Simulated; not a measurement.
# B2Gd, PBE: a self-consistent calculation at fixed positions

Program: an electronic-structure code (development build), plane waves with its own PAW datasets. The cell is a known structure type with other elements put in, then strained and with its atoms displaced. It was generated, and needn't be a real material.

## Input

Lengths are in Å, energies in eV and positions fractional. Keys for the starting density, mixing and convergence are left out.

```yaml
crystal:
  lattice:
    - [3.448019, -0.021034, 0.015661]
    - [-1.742225, 2.949293, -0.017954]
    - [0.016806, -0.012544, 3.725359]
  atoms:
    - { symbol: B, position: [0.321242, 0.66136, 0.517673] }
    - { symbol: B, position: [0.651046, 0.340224, 0.500924] }
    - { symbol: Gd, position: [0.004554, 0.002635, 0.032188] }
kpoints:
  mp_grid: { grid: [6, 6, 5], shift: [0.5, 0.0, 0.0] }
magnetization:
  spin_polarized: false
scf:
  occupations: { method: fermi_dirac }
  lower_state_search: "off"
hamiltonian:
  pseudopotentials: { kind: paw }
  xc: pbe
basis:
  ecutwfc: 420
```

## Result

- Free energy: -9638.1674 eV per cell, -3212.7225 eV per atom (its zero depends on the PAW datasets)
- Energy extrapolated to zero smearing: -9637.8107 eV per cell
- Valence electrons: 24
- k-points at the start of the run: 90
- Spin: not polarised

Electrons near each atom are the smooth valence density's integral over a sphere (radii in Å: B 1.15, Gd 1.40). The spheres may overlap, only waves up to 11 Å⁻¹ are summed, and the values aren't ionic charges.

| Atom | Electrons |
|---|---|
| B 1 | 2.82 |
| B 2 | 2.83 |
| Gd 3 | 16.05 |

Long-wave Fourier components of the smooth valence density, as its integral over the cell times exp(-iG·r), in electrons:

| h k l | d, Å | Re | Im |
|---|---|---|---|
| 0 0 1 | 3.725 | 8.50 | -2.31 |
| 1 -1 0 | 2.990 | 9.19 | -0.25 |
| 1 0 0 | 2.958 | 8.96 | -0.43 |
| 0 1 0 | 2.939 | 8.85 | -0.17 |
| 1 -1 1 | 2.345 | 8.61 | -1.69 |
| 1 0 1 | 2.321 | 8.72 | -1.79 |
| 1 -1 -1 | 2.319 | 8.68 | 1.63 |
| 0 1 -1 | 2.315 | 8.80 | 1.52 |
| 1 0 -1 | 2.312 | 8.59 | 1.48 |
| 0 1 1 | 2.300 | 8.50 | -1.75 |
| 0 0 2 | 1.863 | 5.88 | -2.32 |
| 2 -1 0 | 1.724 | 5.32 | -0.14 |
| 1 -2 0 | 1.712 | 5.24 | 0.05 |
| 1 1 0 | 1.694 | 5.11 | -0.19 |

This state isn't known to be the ground state.
